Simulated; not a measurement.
# RuNaO2, BLYP with spin-orbit coupling: a self-consistent calculation at fixed positions

Program: an electronic-structure code (development build), plane waves with its own PAW datasets. The cell is strained, with displaced atoms. It was generated, and needn't be a real material.

## Input

Lengths are in Å, energies in eV and positions fractional. Keys for the starting density, mixing and convergence are left out.

```yaml
crystal:
  lattice:
    - [1.555054, 2.687211, -0.002388]
    - [-1.557654, 2.688712, -0.002093]
    - [0.000329, -1.796683, 5.654065]
  atoms:
    - { symbol: Ru, position: [0.498566, 0.477075, 0.482152], spin: 2, spin_axis: [6.0e-05, -0.30285, 0.95304] }
    - { symbol: Na, position: [0.024447, 0.997598, 0.999493] }
    - { symbol: O, position: [0.242442, 0.223494, 0.703675] }
    - { symbol: O, position: [0.765908, 0.768013, 0.289901] }
kpoints:
  mp_grid: { grid: [7, 7, 3], shift: [0.5, 0.0, 0.0] }
magnetization:
  noncollinear: true
  spin_orbit: true
scf:
  occupations: { method: cold, width: 0.0991 }
hamiltonian:
  pseudopotentials: { kind: paw_fr }
  xc: blyp
basis:
  ecutwfc: 420
```

## Result

- Free energy: -8521.9469 eV per cell, -2130.4867 eV per atom (its zero depends on the PAW datasets)
- Energy extrapolated to zero smearing: -8521.9465 eV per cell
- Valence electrons: 37
- k-points at the start of the run: 147
- Spin: spinor wavefunctions
- Total spin moment of the cell: about (0.0, 0.7, 0.7) μB

Electrons near each atom are the smooth valence density's integral over a sphere (radii in Å: Ru 1.40, Na 1.40, O 0.95). The spheres may overlap, only waves up to 11 Å⁻¹ are summed, and the values aren't ionic charges. The spin moments are the program's own, under a smooth weight round each atom that overlaps its neighbours', so an atom can show some of a neighbour's spin and they needn't add up to the total.

| Atom | Electrons | Spin moment (x, y, z), μB |
|---|---|---|
| Ru 1 | 15.14 | 0.00, 0.50, 0.56 |
| Na 2 | 8.40 | 0.00, 0.00, 0.00 |
| O 3 | 5.62 | 0.00, 0.08, 0.09 |
| O 4 | 5.68 | 0.00, 0.09, 0.10 |

Long-wave Fourier components of the smooth valence density, as the integral over the cell of the density times exp(-iG·r), in electrons:

| h k l | d, Å | Re | Im |
|---|---|---|---|
| 0 0 1 | 5.653 | -8.45 | -1.52 |
| 0 0 2 | 2.826 | 7.86 | 1.76 |
| 0 1 0 | 2.661 | -0.99 | -1.10 |
| 1 0 0 | 2.659 | -1.69 | -1.07 |
| 1 1 -1 | 2.655 | -1.80 | -1.25 |
| 0 1 -1 | 2.569 | 6.54 | 0.28 |
| 1 0 -1 | 2.567 | 6.51 | -1.46 |
| 1 1 0 | 2.561 | 6.47 | 0.39 |
| 0 1 1 | 2.274 | 19.1 | 2.21 |
| 1 0 1 | 2.272 | 19.4 | -0.05 |
| 1 1 -2 | 2.272 | 19.5 | -1.62 |
| 0 1 -2 | 2.111 | 1.64 | 0.52 |
| 1 0 -2 | 2.110 | 2.08 | 0.28 |
| 1 1 1 | 2.105 | 2.30 | -2.35 |

This state isn't known to be the ground state.
